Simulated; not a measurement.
# NiCl3F3, B3LYP: a self-consistent calculation at fixed positions

Program: an electronic-structure code (development build), plane waves with its own PAW datasets. The system is an isolated atom, molecule or cluster in a periodic box.

## Input

Lengths are in Å, energies in eV and positions fractional. Keys for the starting density, mixing and convergence are left out.

```yaml
crystal:
  lattice:
    - [14.791616, 0.0, 0.0]
    - [0.0, 15.28772, 0.0]
    - [0.0, 0.0, 14.055373]
  atoms:
    - { symbol: Ni, position: [0.518348644, 0.495657241, 0.49847941], spin: 2 }
    - { symbol: Cl, position: [0.510868202, 0.361199921, 0.451598041] }
    - { symbol: Cl, position: [0.37331439, 0.471882275, 0.554864493] }
    - { symbol: Cl, position: [0.519637412, 0.638800079, 0.539492471] }
    - { symbol: F, position: [0.62668561, 0.505352247, 0.453412237] }
    - { symbol: F, position: [0.46651464, 0.534759477, 0.392869207] }
    - { symbol: F, position: [0.568535961, 0.470849268, 0.607130793] }
kpoints:
  mp_grid: { grid: [1, 1, 1], shift: [0, 0, 0] }
magnetization:
  spin_polarized: true
scf:
  occupations: { method: gaussian, width: 0.0864 }
hamiltonian:
  pseudopotentials: { kind: paw }
  xc: b3lyp
basis:
  ecutwfc: 420
```

## Result

- Free energy: -11527.6100 eV per cell, -1646.8014 eV per atom (its zero depends on the PAW datasets)
- Energy extrapolated to zero smearing: -11527.6100 eV per cell
- Valence electrons: 60
- k-points at the start of the run: 1
- Spin: collinear
- Total spin moment of the cell: about 2.0 μB

Electrons near each atom are the smooth valence density's integral over a sphere (radii in Å: Ni 1.38, Cl 1.28, F 0.96). The spheres may overlap, only waves up to 11 Å⁻¹ are summed, and the values aren't ionic charges. The spin moments are the program's own, from other spheres that don't overlap.

| Atom | Electrons | Spin moment, μB |
|---|---|---|
| Ni 1 | 19.11 | -0.08 |
| Cl 2 | 6.00 | 0.31 |
| Cl 3 | 5.95 | 0.44 |
| Cl 4 | 5.88 | 0.56 |
| F 5 | 6.67 | 0.03 |
| F 6 | 6.64 | 0.17 |
| F 7 | 6.68 | 0.06 |

Long-wave Fourier components of the smooth valence density, as its integral over the cell times exp(-iG·r), in electrons:

| h k l | d, Å | Re | Im |
|---|---|---|---|
| 0 1 0 | 15.288 | -53.8 | -1.27 |
| 1 0 0 | 14.792 | -53.7 | 5.03 |
| 0 0 1 | 14.055 | -54.4 | -0.32 |
| 1 1 0 | 10.630 | 47.5 | -3.75 |
| 1 -1 0 | 10.630 | 48.2 | -5.54 |
| 0 1 1 | 10.347 | 48.2 | 1.36 |
| 0 1 -1 | 10.347 | 49.1 | 0.90 |
| 1 0 1 | 10.189 | 48.9 | -4.03 |
| 1 0 -1 | 10.189 | 48.5 | -5.42 |
| 1 1 1 | 8.479 | -42.5 | 2.67 |
| 1 1 -1 | 8.479 | -43.2 | 4.45 |
| 1 -1 1 | 8.479 | -44.6 | 4.90 |
| 1 -1 -1 | 8.479 | -42.9 | 5.44 |
| 0 2 0 | 7.644 | 40.0 | 2.28 |

This state isn't known to be the ground state.
